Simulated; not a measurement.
# Bi2Cd2Br2I4, PBE: a self-consistent calculation at fixed positions

Program: an electronic-structure code (development build), plane waves with its own PAW datasets. The cell is a known structure type with other elements put in, then strained and with its atoms displaced. It was generated, and needn't be a real material.

## Input

Lengths are in Å, energies in eV and positions fractional. Keys for the starting density, mixing and convergence are left out.

```yaml
crystal:
  lattice:
    - [-0.0037, 4.339101, 0.032717]
    - [7.163289, -2.175535, 0.023954]
    - [0.137997, -0.078306, -10.344963]
  atoms:
    - { symbol: Bi, position: [0.265785, 0.572223, 0.305954] }
    - { symbol: Bi, position: [0.742498, 0.471076, 0.678832] }
    - { symbol: Cd, position: [0.037993, 0.983491, 0.486089] }
    - { symbol: Cd, position: [0.060029, 0.015867, 0.025276] }
    - { symbol: Br, position: [0.634168, 0.298443, 0.086509] }
    - { symbol: Br, position: [0.437175, 0.737951, 0.916744] }
    - { symbol: I, position: [0.919394, 0.803967, 0.260051] }
    - { symbol: I, position: [0.064598, 0.155221, 0.745967] }
    - { symbol: I, position: [0.334069, 0.697547, 0.5532] }
    - { symbol: I, position: [0.691847, 0.261173, 0.467247] }
kpoints:
  mp_grid: { grid: [4, 3, 2], shift: [0.5, 0.0, 0.5] }
magnetization:
  spin_polarized: false
scf:
  occupations: { method: fermi_dirac }
  lower_state_search: "off"
hamiltonian:
  pseudopotentials: { kind: paw }
  xc: pbe
basis:
  ecutwfc: 420
```

## Result

- Free energy: -76917.6422 eV per cell, -7691.7642 eV per atom (its zero depends on the PAW datasets)
- Energy extrapolated to zero smearing: -76917.5376 eV per cell
- Valence electrons: 152
- k-points at the start of the run: 12
- Spin: not polarised

Electrons near each atom are the smooth valence density's integral over a sphere (radii in Å: Bi 1.40, Cd 1.40, Br 1.40, I 1.40). The spheres may overlap, only waves up to 11 Å⁻¹ are summed, and the values aren't ionic charges.

| Atom | Electrons |
|---|---|
| Bi 1 | 12.93 |
| Bi 2 | 12.81 |
| Cd 3 | 18.85 |
| Cd 4 | 18.53 |
| Br 5 | 5.99 |
| Br 6 | 5.98 |
| I 7 | 15.26 |
| I 8 | 15.11 |
| I 9 | 15.20 |
| I 10 | 15.20 |

Long-wave Fourier components of the smooth valence density, as its integral over the cell times exp(-iG·r), in electrons:

| h k l | d, Å | Re | Im |
|---|---|---|---|
| 0 0 1 | 10.345 | -32.1 | -3.25 |
| 0 1 0 | 7.161 | 17.3 | 4.61 |
| 0 1 1 | 5.909 | 31.5 | -5.63 |
| 0 1 -1 | 5.867 | -7.67 | -1.43 |
| 0 0 2 | 5.172 | 18.1 | -5.96 |
| 0 1 2 | 4.208 | 25.6 | -2.43 |
| 0 1 -2 | 4.178 | 30.5 | -8.30 |
| 1 -1 0 | 4.154 | 22.0 | -7.16 |
| 1 0 0 | 4.151 | 33.4 | -5.98 |
| 1 -1 -1 | 3.877 | 22.5 | -0.58 |
| 1 0 -1 | 3.869 | 3.47 | 1.04 |
| 1 0 1 | 3.836 | 2.58 | -7.09 |
| 1 -1 1 | 3.833 | 10.1 | -1.16 |
| 0 2 0 | 3.581 | 2.80 | -11.2 |

This state isn't known to be the ground state.
